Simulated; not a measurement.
# Si2OsIrNd, PBEsol: a self-consistent calculation at fixed positions

Program: an electronic-structure code (development build), plane waves with its own PAW datasets. The cell is a crystal's, with a point defect. It was generated, and needn't be a real material.

## Input

Lengths are in Å, energies in eV and positions fractional. Keys for the starting density, mixing and convergence are left out.

```yaml
crystal:
  lattice:
    - [-0.008282, 4.106542, -0.012849]
    - [4.125953, -0.008282, 0.032026]
    - [2.020843, 2.064373, -4.828462]
  atoms:
    - { symbol: Si, position: [0.405657, 0.36149, 0.24555] }
    - { symbol: Si, position: [0.676322, 0.661012, 0.773143] }
    - { symbol: Os, position: [0.737987, 0.253292, 0.490645] }
    - { symbol: Ir, position: [0.265217, 0.749516, 0.522898] }
    - { symbol: Nd, position: [0.973384, 0.968124, 0.005958] }
kpoints:
  mp_grid: { grid: [5, 5, 4], shift: [0.5, 0.0, 0.5] }
magnetization:
  spin_polarized: false
scf:
  occupations: { method: fermi_dirac }
  lower_state_search: "off"
hamiltonian:
  pseudopotentials: { kind: paw }
  xc: pbesol
basis:
  ecutwfc: 420
```

## Result

- Free energy: -31530.7774 eV per cell, -6306.1555 eV per atom (its zero depends on the PAW datasets)
- Energy extrapolated to zero smearing: -31530.5147 eV per cell
- Valence electrons: 55
- k-points at the start of the run: 50
- Spin: not polarised

Electrons near each atom are the smooth valence density's integral over a sphere (radii in Å: Si 1.40, Os 1.40, Ir 1.40, Nd 1.40). The spheres may overlap, only waves up to 11 Å⁻¹ are summed, and the values aren't ionic charges.

| Atom | Electrons |
|---|---|
| Si 1 | 4.22 |
| Si 2 | 4.21 |
| Os 3 | 15.17 |
| Ir 4 | 16.31 |
| Nd 5 | 11.67 |

Long-wave Fourier components of the smooth valence density, as its integral over the cell times exp(-iG·r), in electrons:

| h k l | d, Å | Re | Im |
|---|---|---|---|
| 0 0 1 | 4.838 | -15.7 | 0.81 |
| 0 1 0 | 3.817 | 5.90 | 2.78 |
| 1 0 1 | 3.789 | 9.96 | 2.72 |
| 0 1 1 | 3.774 | 3.07 | 1.01 |
| 1 0 0 | 3.772 | 4.01 | 1.18 |
| 1 -1 0 | 2.916 | -10.2 | -0.52 |
| 1 1 1 | 2.905 | -10.5 | 2.51 |
| 0 1 -1 | 2.560 | 7.78 | 0.49 |
| 1 0 2 | 2.544 | 1.10 | -0.10 |
| 1 0 -1 | 2.529 | 5.42 | 1.63 |
| 0 1 2 | 2.522 | 8.52 | 1.01 |
| 1 -1 1 | 2.515 | 20.1 | -1.10 |
| 1 1 0 | 2.498 | 19.6 | 1.58 |
| 1 1 2 | 2.483 | 19.5 | -0.47 |

This state isn't known to be the ground state.
